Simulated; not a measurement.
# LuO6RuBa2, PBEsol with spin-orbit coupling: a self-consistent calculation at fixed positions

Program: an electronic-structure code (development build), plane waves with its own PAW datasets. The cell is strained, with displaced atoms. It was generated, and needn't be a real material.

## Input

Lengths are in Å, energies in eV and positions fractional. Keys for the starting density, mixing and convergence are left out.

```yaml
crystal:
  lattice:
    - [-0.009249, 4.161264, 4.169395]
    - [4.160669, 0.002095, 4.158051]
    - [4.150235, 4.139485, 0.01253]
  atoms:
    - { symbol: Lu, position: [0.983435, 0.955941, 0.038352] }
    - { symbol: O, position: [0.754058, 0.242603, 0.277284] }
    - { symbol: O, position: [0.295949, 0.741922, 0.23361] }
    - { symbol: O, position: [0.297996, 0.729509, 0.705423] }
    - { symbol: O, position: [0.783955, 0.26022, 0.692306] }
    - { symbol: O, position: [0.274195, 0.249851, 0.728268] }
    - { symbol: O, position: [0.74636, 0.709418, 0.241832] }
    - { symbol: Ru, position: [0.421484, 0.520021, 0.536357] }
    - { symbol: Ba, position: [0.275087, 0.218199, 0.263075] }
    - { symbol: Ba, position: [0.734471, 0.732884, 0.715703] }
kpoints:
  mp_grid: { grid: [4, 4, 4], shift: [0.0, 0.0, 0.0] }
magnetization:
  noncollinear: true
  spin_orbit: true
scf:
  occupations: { method: fermi_dirac, width: 0.1346 }
hamiltonian:
  pseudopotentials: { kind: paw_fr }
  xc: pbesol
basis:
  ecutwfc: 420
```

## Result

- Free energy: -35551.6971 eV per cell, -3555.1697 eV per atom (its zero depends on the PAW datasets)
- Energy extrapolated to zero smearing: -35551.4949 eV per cell
- Valence electrons: 97
- k-points at the start of the run: 36
- Spin: spinor wavefunctions, with every site's spin moment under 0.01 μB

Electrons near each atom are the smooth valence density's integral over a sphere (radii in Å: Lu 1.40, O 0.95, Ru 1.40, Ba 1.40). The spheres may overlap, only waves up to 11 Å⁻¹ are summed, and the values aren't ionic charges.

| Atom | Electrons |
|---|---|
| Lu 1 | 23.30 |
| O 2 | 5.57 |
| O 3 | 5.72 |
| O 4 | 5.94 |
| O 5 | 5.56 |
| O 6 | 5.72 |
| O 7 | 5.65 |
| Ru 8 | 16.72 |
| Ba 9 | 7.39 |
| Ba 10 | 7.41 |

Long-wave Fourier components of the smooth valence density, as its integral over the cell times exp(-iG·r), in electrons:

| h k l | d, Å | Re | Im |
|---|---|---|---|
| 1 0 0 | 4.815 | 5.43 | -2.94 |
| 1 1 1 | 4.801 | 6.65 | 1.47 |
| 0 1 0 | 4.797 | 5.84 | 7.01 |
| 0 0 1 | 4.781 | 1.98 | -2.94 |
| 0 1 1 | 4.160 | 30.9 | -2.54 |
| 1 1 0 | 4.157 | 29.1 | 6.22 |
| 1 0 1 | 4.149 | 31.1 | -0.67 |
| 2 1 1 | 2.945 | 21.8 | 10.6 |
| 1 -1 0 | 2.945 | 22.3 | 3.92 |
| 1 2 1 | 2.941 | 22.9 | 5.95 |
| 1 0 -1 | 2.940 | 20.5 | 10.4 |
| 1 1 2 | 2.931 | 23.8 | -0.88 |
| 0 1 -1 | 2.928 | 21.8 | 12.0 |
| 1 -1 -1 | 2.512 | 13.4 | -6.05 |

A later search on this cell and these settings reached a state 11 meV per atom lower, so the state above isn't the ground state.
